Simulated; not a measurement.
# Se8As4Na4, PBE: a self-consistent calculation at fixed positions

Program: an electronic-structure code (development build), plane waves with its own PAW datasets. The cell is a crystal's, with a point defect. It was generated, and needn't be a real material.

## Input

Lengths are in Å, energies in eV and positions fractional. Keys for the starting density, mixing and convergence are left out.

```yaml
crystal:
  lattice:
    - [4.138598, 0.020879, 4.140126]
    - [0.034737, 11.390936, 0.022148]
    - [-3.718104, -0.003343, 4.140405]
  atoms:
    - { symbol: Se, position: [0.584917, 0.126241, 0.218795] }
    - { symbol: Se, position: [0.428754, 0.619826, 0.247513] }
    - { symbol: Se, position: [0.418908, 0.887274, 0.766062] }
    - { symbol: As, position: [0.570578, 0.386987, 0.735413] }
    - { symbol: Na, position: [0.518905, 0.136493, 0.72966] }
    - { symbol: Na, position: [0.499405, 0.629048, 0.747285] }
    - { symbol: Na, position: [0.491193, 0.871262, 0.283671] }
    - { symbol: Na, position: [0.500403, 0.364967, 0.256067] }
    - { symbol: Se, position: [0.997159, 0.183187, 0.604791] }
    - { symbol: Se, position: [0.98488, 0.677251, 0.877075] }
    - { symbol: Se, position: [0.992147, 0.838778, 0.37525] }
    - { symbol: Se, position: [0.029531, 0.365844, 0.144705] }
    - { symbol: As, position: [0.931582, 0.128703, 0.199899] }
    - { symbol: As, position: [0.042202, 0.659461, 0.284359] }
    - { symbol: Se, position: [0.025378, 0.864299, 0.811173] }
    - { symbol: As, position: [0.922576, 0.350608, 0.720064] }
kpoints:
  mp_grid: { grid: [3, 2, 3], shift: [0.0, 0.5, 0.5] }
magnetization:
  spin_polarized: false
scf:
  occupations: { method: gaussian, width: 0.0394 }
  lower_state_search: "off"
hamiltonian:
  pseudopotentials: { kind: paw }
  xc: pbe
basis:
  ecutwfc: 420
```

## Result

- Free energy: -69122.7901 eV per cell, -4320.1744 eV per atom (its zero depends on the PAW datasets)
- Energy extrapolated to zero smearing: -69122.7898 eV per cell
- Valence electrons: 224
- k-points at the start of the run: 9
- Spin: not polarised

Electrons near each atom are the smooth valence density's integral over a sphere (radii in Å: Se 1.40, As 1.40, Na 1.40). The spheres may overlap, only waves up to 11 Å⁻¹ are summed, and the values aren't ionic charges.

| Atom | Electrons |
|---|---|
| Se 1 | 15.46 |
| Se 2 | 15.14 |
| Se 3 | 15.10 |
| As 4 | 14.36 |
| Na 5 | 8.34 |
| Na 6 | 8.35 |
| Na 7 | 8.35 |
| Na 8 | 8.38 |
| Se 9 | 15.49 |
| Se 10 | 15.32 |
| Se 11 | 15.33 |
| Se 12 | 14.94 |
| As 13 | 14.34 |
| As 14 | 14.48 |
| Se 15 | 15.26 |
| As 16 | 14.77 |

Long-wave Fourier components of the smooth valence density, as the integral over the cell of the density times exp(-iG·r), in electrons:

| h k l | d, Å | Re | Im |
|---|---|---|---|
| 0 1 0 | 11.391 | 1.35 | 2.59 |
| 1 0 0 | 5.845 | 24.8 | 5.93 |
| 0 2 0 | 5.695 | -35.9 | 5.36 |
| 0 0 1 | 5.557 | 1.70 | -2.73 |
| 1 1 0 | 5.216 | 30.0 | 6.68 |
| 1 -1 0 | 5.186 | -26.0 | -1.97 |
| 0 1 -1 | 4.997 | -9.02 | 2.95 |
| 0 1 1 | 4.991 | -7.67 | 5.84 |
| 1 0 1 | 4.140 | -1.89 | -2.06 |
| 1 2 0 | 4.094 | -29.4 | 4.48 |
| 1 -2 0 | 4.065 | -39.5 | -8.46 |
| 0 2 -1 | 3.980 | 38.5 | 0.27 |
| 0 2 1 | 3.974 | -27.7 | -4.26 |
| 1 0 -1 | 3.923 | 5.15 | 0.50 |

This state isn't known to be the ground state.
